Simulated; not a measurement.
# Ba3As3Na3, r2SCAN: a self-consistent calculation at fixed positions

Program: an electronic-structure code (development build), plane waves with its own PAW datasets. The cell is a known structure type with other elements put in, then strained and with its atoms displaced. It was generated, and needn't be a real material.

## Input

Lengths are in Å, energies in eV and positions fractional. Keys for the starting density, mixing and convergence are left out.

```yaml
crystal:
  lattice:
    - [4.031894, 6.821754, -0.017564]
    - [-4.005197, 6.80634, -0.024674]
    - [0.004187, -0.014361, 4.73485]
  atoms:
    - { symbol: Ba, position: [0.623802, 0.392121, 0.49038] }
    - { symbol: Ba, position: [0.432833, 0.011775, 0.497714] }
    - { symbol: Ba, position: [0.967972, 0.637105, 0.480259] }
    - { symbol: As, position: [0.370278, 0.301283, 0.011379] }
    - { symbol: As, position: [0.65918, 0.634514, 0.983258] }
    - { symbol: Na, position: [0.272101, 0.730461, 0.041322] }
    - { symbol: Na, position: [0.799931, 0.002013, 0.974502] }
    - { symbol: Na, position: [0.014118, 0.217782, 0.960331] }
    - { symbol: As, position: [0.99888, 0.969243, 0.496339] }
kpoints:
  mp_grid: { grid: [3, 3, 4], shift: [0.0, 0.0, 0.0] }
magnetization:
  spin_polarized: false
scf:
  occupations: { method: methfessel_paxton, width: 0.0496 }
  lower_state_search: "off"
hamiltonian:
  pseudopotentials: { kind: paw }
  xc: r2scan
basis:
  ecutwfc: 500
```

## Result

- Free energy: -36961.0828 eV per cell, -4106.7870 eV per atom (its zero depends on the PAW datasets)
- Energy extrapolated to zero smearing: -36961.0828 eV per cell
- Valence electrons: 102
- k-points at the start of the run: 19
- Spin: not polarised

Electrons near each atom are the smooth valence density's integral over a sphere (radii in Å: Ba 1.40, As 1.40, Na 1.40). The spheres may overlap, only waves up to 11 Å⁻¹ are summed, and the values aren't ionic charges.

| Atom | Electrons |
|---|---|
| Ba 1 | 7.42 |
| Ba 2 | 7.38 |
| Ba 3 | 7.44 |
| As 4 | 14.08 |
| As 5 | 14.12 |
| Na 6 | 8.33 |
| Na 7 | 8.41 |
| Na 8 | 8.30 |
| As 9 | 14.23 |

Long-wave Fourier components of the smooth valence density, as the integral over the cell of the density times exp(-iG·r), in electrons:

| h k l | d, Å | Re | Im |
|---|---|---|---|
| 1 0 0 | 6.935 | 1.34 | 4.50 |
| 0 1 0 | 6.911 | 5.45 | 0.30 |
| 1 1 0 | 6.814 | 9.37 | 2.47 |
| 0 0 1 | 4.735 | 16.9 | 0.07 |
| 1 -1 0 | 4.019 | 25.4 | -5.42 |
| 2 1 0 | 3.961 | 23.8 | 2.49 |
| 1 2 0 | 3.948 | 19.3 | 14.4 |
| 0 1 -1 | 3.914 | -15.5 | -6.47 |
| 1 0 -1 | 3.913 | -10.7 | -3.73 |
| 1 0 1 | 3.907 | -19.0 | -0.30 |
| 1 1 -1 | 3.900 | -9.64 | -3.26 |
| 0 1 1 | 3.898 | -11.1 | -3.47 |
| 1 1 1 | 3.877 | -3.66 | -5.70 |
| 2 0 0 | 3.467 | 7.29 | 6.56 |

This state isn't known to be the ground state.
